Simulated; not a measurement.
# Sr2CuO2Cl2, PBE +U: a self-consistent calculation at fixed positions

Program: an electronic-structure code (development build), plane waves with its own PAW datasets. The cell is strained, with displaced atoms. It was generated, and needn't be a real material.

## Input

Lengths are in Å, energies in eV and positions fractional. Keys for the starting density, mixing and convergence are left out.

```yaml
crystal:
  lattice:
    - [-0.013777, 3.903526, -0.002743]
    - [3.898897, -0.013777, 0.016633]
    - [1.909884, 1.950263, -7.694848]
  atoms:
    - { symbol: Sr, position: [0.401132, 0.422799, 0.220972] }
    - { symbol: Sr, position: [0.606469, 0.61651, 0.780019] }
    - { symbol: Cu, position: [0.010799, 0.991778, 0.991781] }
    - { symbol: O, position: [0.526708, 0.025628, 0.993692] }
    - { symbol: O, position: [0.991559, 0.506134, 0.993703] }
    - { symbol: Cl, position: [0.20082, 0.171552, 0.652085] }
    - { symbol: Cl, position: [0.824283, 0.838891, 0.365048] }
kpoints:
  mp_grid: { grid: [5, 5, 3], shift: [0.0, 0.0, 0.5] }
magnetization:
  spin_polarized: true
  magnetic_field: 3.75
scf:
  occupations: { method: cold, width: 0.0638 }
hamiltonian:
  pseudopotentials: { kind: paw }
  xc: pbe
  hubbard:
    projectors: all-electron-ortho-atomic
    sites: [{ species: Cu, l: d, u_eff: 2.28 }]
basis:
  ecutwfc: 420
```

## Result

- Free energy: -17016.1128 eV per cell, -2430.8733 eV per atom (its zero depends on the PAW datasets)
- Energy extrapolated to zero smearing: -17016.1130 eV per cell
- Valence electrons: 65
- k-points at the start of the run: 38
- Spin: collinear
- Total spin moment of the cell: about 0.1 μB

Electrons near each atom are the smooth valence density's integral over a sphere (radii in Å: Sr 1.40, Cu 1.40, O 0.95, Cl 1.28). The spheres may overlap, only waves up to 11 Å⁻¹ are summed, and the values aren't ionic charges. The spin moments are the program's own, from other spheres that don't overlap.

| Atom | Electrons | Spin moment, μB |
|---|---|---|
| Sr 1 | 8.09 | 0.00 |
| Sr 2 | 8.16 | 0.00 |
| Cu 3 | 19.24 | 0.03 |
| O 4 | 5.68 | 0.01 |
| O 5 | 5.69 | 0.01 |
| Cl 6 | 6.32 | 0.00 |
| Cl 7 | 6.28 | 0.00 |

Eigenvalues of the Hubbard occupation matrices (spin up; spin down):

- Cu 3 3d: 0.79 0.98 1.00 1.00 1.00; 0.76 0.98 0.99 1.00 1.00

Long-wave Fourier components of the smooth valence density, as the integral over the cell of the density times exp(-iG·r), in electrons:

| h k l | d, Å | Re | Im |
|---|---|---|---|
| 0 0 1 | 7.702 | 25.1 | 1.83 |
| 0 0 2 | 3.851 | 12.8 | 2.74 |
| 0 1 0 | 3.787 | 10.7 | 1.26 |
| 1 0 1 | 3.785 | 11.6 | 0.48 |
| 1 0 0 | 3.783 | 9.86 | 0.01 |
| 0 1 1 | 3.772 | 10.7 | 1.77 |
| 0 1 -1 | 3.118 | 11.2 | -1.17 |
| 1 0 2 | 3.109 | 12.5 | 2.74 |
| 1 0 -1 | 3.105 | 11.8 | -0.61 |
| 0 1 2 | 3.092 | 12.8 | 1.98 |
| 1 -1 0 | 2.768 | 19.9 | -1.50 |
| 1 1 1 | 2.749 | 19.9 | -0.78 |
| 1 -1 1 | 2.611 | 4.25 | -1.15 |
| 1 -1 -1 | 2.599 | 2.29 | -2.26 |

This state isn't known to be the ground state.
